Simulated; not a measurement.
# NiCl2, a composed functional +U: a self-consistent calculation at fixed positions

Program: an electronic-structure code (development build), plane waves with its own PAW datasets. The cell is a known structure type with other elements put in, at an estimated volume. It was generated, and needn't be a real material.

## Input

Lengths are in Å, energies in eV and positions fractional. Keys for the starting density, mixing and convergence are left out.

```yaml
crystal:
  lattice:
    - [3.619428, 0.0, 0.0]
    - [-1.809714, 3.134517, 0.0]
    - [0.0, -2.089675, 5.718157]
  atoms:
    - { symbol: Ni, position: [0.0, 0.0, 0.0] }
    - { symbol: Cl, position: [0.25, 0.5, 0.75] }
    - { symbol: Cl, position: [0.75, 0.5, 0.25] }
kpoints:
  mp_grid: { grid: [6, 6, 3], shift: [0.0, 0.5, 0.0] }
magnetization:
  spin_polarized: false
scf:
  occupations: { method: fermi_dirac }
  lower_state_search: "off"
hamiltonian:
  pseudopotentials: { kind: paw }
  xc: { exchange: slater, correlation: none }
  hubbard:
    projectors: all-electron-ortho-atomic
    sites: [{ species: Ni, l: d, u_eff: 3.76 }]
basis:
  ecutwfc: 420
```

## Result

- Free energy: -7721.0550 eV per cell, -2573.6850 eV per atom (its zero depends on the PAW datasets)
- Energy extrapolated to zero smearing: -7720.9468 eV per cell
- Valence electrons: 32
- k-points at the start of the run: 33
- Spin: not polarised

Electrons near each atom are the smooth valence density's integral over a sphere (radii in Å: Ni 1.38, Cl 1.28). The spheres may overlap, only waves up to 11 Å⁻¹ are summed, and the values aren't ionic charges.

| Atom | Electrons |
|---|---|
| Ni 1 | 17.14 |
| Cl 2 | 6.04 |
| Cl 3 | 6.04 |

Eigenvalues of the Hubbard occupation matrices (for one spin):

- Ni 1 3d: 0.69 0.69 0.99 0.99 0.99

Long-wave Fourier components of the smooth valence density, as its integral over the cell times exp(-iG·r), in electrons:

| h k l | d, Å | Re | Im |
|---|---|---|---|
| 0 0 1 | 5.718 | 16.4 | 0.00 |
| 0 1 -1 | 3.083 | 13.7 | 0.00 |
| 1 0 0 | 3.083 | 13.7 | 0.00 |
| 1 -1 0 | 3.083 | 13.7 | 0.00 |
| 0 1 0 | 2.944 | 6.76 | 0.00 |
| 1 0 -1 | 2.944 | 6.76 | 0.00 |
| 1 -1 1 | 2.944 | 6.76 | 0.00 |
| 0 0 2 | 2.859 | 6.90 | 0.00 |
| 0 1 -2 | 2.531 | 17.4 | 0.00 |
| 1 0 1 | 2.531 | 17.4 | 0.00 |
| 1 -1 -1 | 2.531 | 17.4 | 0.00 |
| 0 1 1 | 2.314 | 11.6 | 0.00 |
| 1 0 -2 | 2.314 | 11.6 | 0.00 |
| 1 -1 2 | 2.314 | 11.6 | 0.00 |

This state isn't known to be the ground state.
